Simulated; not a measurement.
# Si4Ce2Mn2, PBE: a self-consistent calculation at fixed positions

Program: an electronic-structure code (development build), plane waves with its own PAW datasets. The cell is strained, with displaced atoms. It was generated, and needn't be a real material.

## Input

Lengths are in Å, energies in eV and positions fractional. Keys for the starting density, mixing and convergence are left out.

```yaml
crystal:
  lattice:
    - [4.200892, -0.008067, -0.000422]
    - [2.117637, -8.978396, -0.014083]
    - [0.000414, -0.006388, -4.11387]
  atoms:
    - { symbol: Si, position: [0.535651, 0.080508, 0.726043] }
    - { symbol: Si, position: [0.540404, 0.922459, 0.275532] }
    - { symbol: Ce, position: [0.170116, 0.814773, 0.7706] }
    - { symbol: Ce, position: [0.909195, 0.178429, 0.257919] }
    - { symbol: Si, position: [0.342048, 0.342314, 0.748789] }
    - { symbol: Si, position: [0.644009, 0.667064, 0.202896] }
    - { symbol: Mn, position: [0.713854, 0.509535, 0.659386] }
    - { symbol: Mn, position: [0.269902, 0.5045, 0.197936] }
kpoints:
  mp_grid: { grid: [5, 2, 5], shift: [0.5, 0.0, 0.5] }
magnetization:
  spin_polarized: false
scf:
  occupations: { method: fermi_dirac }
  lower_state_search: "off"
hamiltonian:
  pseudopotentials: { kind: paw }
  xc: pbe
basis:
  ecutwfc: 420
```

## Result

- Free energy: -23494.1505 eV per cell, -2936.7688 eV per atom (its zero depends on the PAW datasets)
- Energy extrapolated to zero smearing: -23493.8530 eV per cell
- Valence electrons: 70
- k-points at the start of the run: 26
- Spin: not polarised

Electrons near each atom are the smooth valence density's integral over a sphere (radii in Å: Si 1.40, Ce 1.40, Mn 1.40). The spheres may overlap, only waves up to 11 Å⁻¹ are summed, and the values aren't ionic charges.

| Atom | Electrons |
|---|---|
| Si 1 | 3.57 |
| Si 2 | 3.59 |
| Ce 3 | 9.39 |
| Ce 4 | 9.35 |
| Si 5 | 3.47 |
| Si 6 | 3.63 |
| Mn 7 | 14.42 |
| Mn 8 | 14.43 |

Long-wave Fourier components of the smooth valence density, as its integral over the cell times exp(-iG·r), in electrons:

| h k l | d, Å | Re | Im |
|---|---|---|---|
| 0 1 0 | 8.974 | -17.3 | 1.51 |
| 0 2 0 | 4.487 | 15.6 | -2.58 |
| 0 0 1 | 4.114 | -2.18 | -1.25 |
| 1 1 0 | 4.094 | 11.7 | -2.11 |
| 1 0 0 | 4.087 | -1.54 | -1.70 |
| 0 1 1 | 3.744 | -5.01 | 2.08 |
| 0 1 -1 | 3.735 | 8.90 | 0.40 |
| 1 2 0 | 3.444 | -0.59 | 0.26 |
| 1 -1 0 | 3.432 | 0.61 | 2.42 |
| 0 2 1 | 3.037 | -9.43 | -0.53 |
| 0 2 -1 | 3.028 | 3.58 | 2.24 |
| 0 3 0 | 2.991 | -26.8 | 1.94 |
| 1 1 1 | 2.903 | 12.9 | 9.21 |
| 1 1 -1 | 2.901 | -12.6 | 7.75 |

This state isn't known to be the ground state.
